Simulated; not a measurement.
# La2Si4Co4, PBE: a self-consistent calculation at fixed positions

Program: an electronic-structure code (development build), plane waves with its own PAW datasets. The cell is a crystal's, with a point defect. It was generated, and needn't be a real material.

## Input

Lengths are in Å, energies in eV and positions fractional. Keys for the starting density, mixing and convergence are left out.

```yaml
crystal:
  lattice:
    - [-0.020551, 7.865837, -0.014736]
    - [3.936408, -0.010275, 0.00858]
    - [1.952304, 1.970564, -4.93358]
  atoms:
    - { symbol: La, position: [0.009623, 0.013238, 0.975877] }
    - { symbol: La, position: [0.486694, 0.995171, 0.984697] }
    - { symbol: Si, position: [0.20758, 0.397626, 0.23642] }
    - { symbol: Si, position: [0.694936, 0.388029, 0.262335] }
    - { symbol: Co, position: [0.29522, 0.604396, 0.776788] }
    - { symbol: Si, position: [0.801769, 0.610494, 0.778362] }
    - { symbol: Co, position: [0.374832, 0.254534, 0.495476] }
    - { symbol: Si, position: [0.899877, 0.253666, 0.492754] }
    - { symbol: Co, position: [0.142091, 0.748742, 0.514285] }
    - { symbol: Co, position: [0.631164, 0.777513, 0.49155] }
kpoints:
  mp_grid: { grid: [3, 5, 4], shift: [0.5, 0.0, 0.0] }
magnetization:
  spin_polarized: false
scf:
  occupations: { method: fermi_dirac }
  lower_state_search: "off"
hamiltonian:
  pseudopotentials: { kind: paw }
  xc: pbe
basis:
  ecutwfc: 420
```

## Result

- Free energy: -35551.3107 eV per cell, -3555.1311 eV per atom (its zero depends on the PAW datasets)
- Energy extrapolated to zero smearing: -35551.1664 eV per cell
- Valence electrons: 106
- k-points at the start of the run: 31
- Spin: not polarised

Electrons near each atom are the smooth valence density's integral over a sphere (radii in Å: La 1.40, Si 1.40, Co 1.39). The spheres may overlap, only waves up to 11 Å⁻¹ are summed, and the values aren't ionic charges.

| Atom | Electrons |
|---|---|
| La 1 | 8.42 |
| La 2 | 8.40 |
| Si 3 | 3.99 |
| Si 4 | 3.85 |
| Co 5 | 17.16 |
| Si 6 | 3.74 |
| Co 7 | 16.95 |
| Si 8 | 3.69 |
| Co 9 | 17.05 |
| Co 10 | 16.95 |

Long-wave Fourier components of the smooth valence density, as its integral over the cell times exp(-iG·r), in electrons:

| h k l | d, Å | Re | Im |
|---|---|---|---|
| 1 0 0 | 7.298 | -13.3 | -24.0 |
| 1 0 1 | 5.056 | 22.4 | 5.22 |
| 0 0 1 | 4.934 | -30.1 | 14.1 |
| 0 1 0 | 3.662 | -2.29 | 19.0 |
| 2 0 1 | 3.658 | 2.62 | 4.65 |
| 0 1 1 | 3.651 | -5.64 | -18.7 |
| 2 0 0 | 3.649 | -8.61 | -5.15 |
| 1 0 -1 | 3.523 | -4.07 | 7.64 |
| 1 -1 0 | 3.476 | 2.23 | 5.34 |
| 1 1 1 | 3.457 | 3.07 | 1.71 |
| 1 -1 -1 | 3.102 | 2.56 | 13.0 |
| 1 1 0 | 3.102 | 0.37 | 15.6 |
| 2 -1 0 | 2.789 | -15.2 | 2.77 |
| 2 1 1 | 2.775 | -15.2 | 8.68 |

This state isn't known to be the ground state.
